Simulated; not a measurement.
# Se6Tl6B2, a composed functional: a self-consistent calculation at fixed positions

Program: an electronic-structure code (development build), plane waves with its own PAW datasets. The cell is a slab in vacuum. It was generated, and needn't be a real material.

## Input

Lengths are in Å, energies in eV and positions fractional. Keys for the starting density, mixing and convergence are left out.

```yaml
crystal:
  lattice:
    - [6.833979, 0.0, 0.0]
    - [-0.038208, -10.10244, 0.0]
    - [0.0, 0.0, 22.07177035]
  atoms:
    - { symbol: Se, position: [0.398271, 0.253155, 0.49494921] }
    - { symbol: Se, position: [0.534974, 0.752977, 0.39762961] }
    - { symbol: Se, position: [0.162746, 0.083507, 0.3856555] }
    - { symbol: Se, position: [0.780095, 0.582701, 0.50751106] }
    - { symbol: Se, position: [0.779204, 0.921566, 0.51244321] }
    - { symbol: Se, position: [0.170117, 0.41541, 0.38510731] }
    - { symbol: Tl, position: [0.267285, 0.556106, 0.50526247] }
    - { symbol: Tl, position: [0.661858, 0.055264, 0.38737373] }
    - { symbol: Tl, position: [0.661937, 0.441359, 0.38948662] }
    - { symbol: Tl, position: [0.281786, 0.936717, 0.50298674] }
    - { symbol: Tl, position: [0.918011, 0.25486, 0.52268204] }
    - { symbol: Tl, position: [0.913485, 0.752633, 0.6148927] }
    - { symbol: B, position: [0.232934, 0.252612, 0.42109555] }
    - { symbol: B, position: [0.694569, 0.751003, 0.46968285] }
kpoints:
  mp_grid: { grid: [3, 2, 1], shift: [0.0, 0.0, 0.0] }
magnetization:
  spin_polarized: false
scf:
  occupations: { method: fermi_dirac, width: 0.1175 }
  lower_state_search: "off"
hamiltonian:
  pseudopotentials: { kind: paw }
  xc:
    exchange: { pbe: { weight: 1.0, kappa: 0.687, mu: 0.1808 } }
    correlation: lyp
efield:
  axis: 3
  dipole_correction: true
basis:
  ecutwfc: 420
```

## Result

- Free energy: -101160.1896 eV per cell, -7225.7278 eV per atom (its zero depends on the PAW datasets)
- Energy extrapolated to zero smearing: -101160.1824 eV per cell
- Valence electrons: 180
- k-points at the start of the run: 4
- Spin: not polarised

Electrons near each atom are the smooth valence density's integral over a sphere (radii in Å: Se 1.40, Tl 1.40, B 1.15). The spheres may overlap, only waves up to 11 Å⁻¹ are summed, and the values aren't ionic charges.

| Atom | Electrons |
|---|---|
| Se 1 | 15.09 |
| Se 2 | 15.09 |
| Se 3 | 15.09 |
| Se 4 | 15.11 |
| Se 5 | 15.06 |
| Se 6 | 15.15 |
| Tl 7 | 11.17 |
| Tl 8 | 11.14 |
| Tl 9 | 11.14 |
| Tl 10 | 11.15 |
| Tl 11 | 11.09 |
| Tl 12 | 11.15 |
| B 13 | 3.13 |
| B 14 | 2.91 |

Long-wave Fourier components of the smooth valence density, as the integral over the cell of the density times exp(-iG·r), in electrons:

| h k l | d, Å | Re | Im |
|---|---|---|---|
| 0 0 1 | 22.072 | -157 | -36.6 |
| 0 0 2 | 11.036 | 101 | 53.5 |
| 0 1 0 | 10.102 | -0.06 | -0.16 |
| 0 1 1 | 9.186 | -14.7 | 0.03 |
| 0 1 -1 | 9.186 | 15.3 | -0.02 |
| 0 1 2 | 7.452 | 20.3 | 0.04 |
| 0 1 -2 | 7.452 | -21.8 | 0.46 |
| 0 0 3 | 7.357 | -39.9 | -42.2 |
| 1 0 0 | 6.834 | -2.52 | 5.74 |
| 1 0 1 | 6.528 | -6.44 | 8.86 |
| 1 0 -1 | 6.528 | 12.6 | -20.2 |
| 0 1 3 | 5.947 | -14.0 | 0.44 |
| 0 1 -3 | 5.947 | 16.4 | -0.72 |
| 1 0 2 | 5.810 | 10.6 | -17.5 |

This state isn't known to be the ground state.
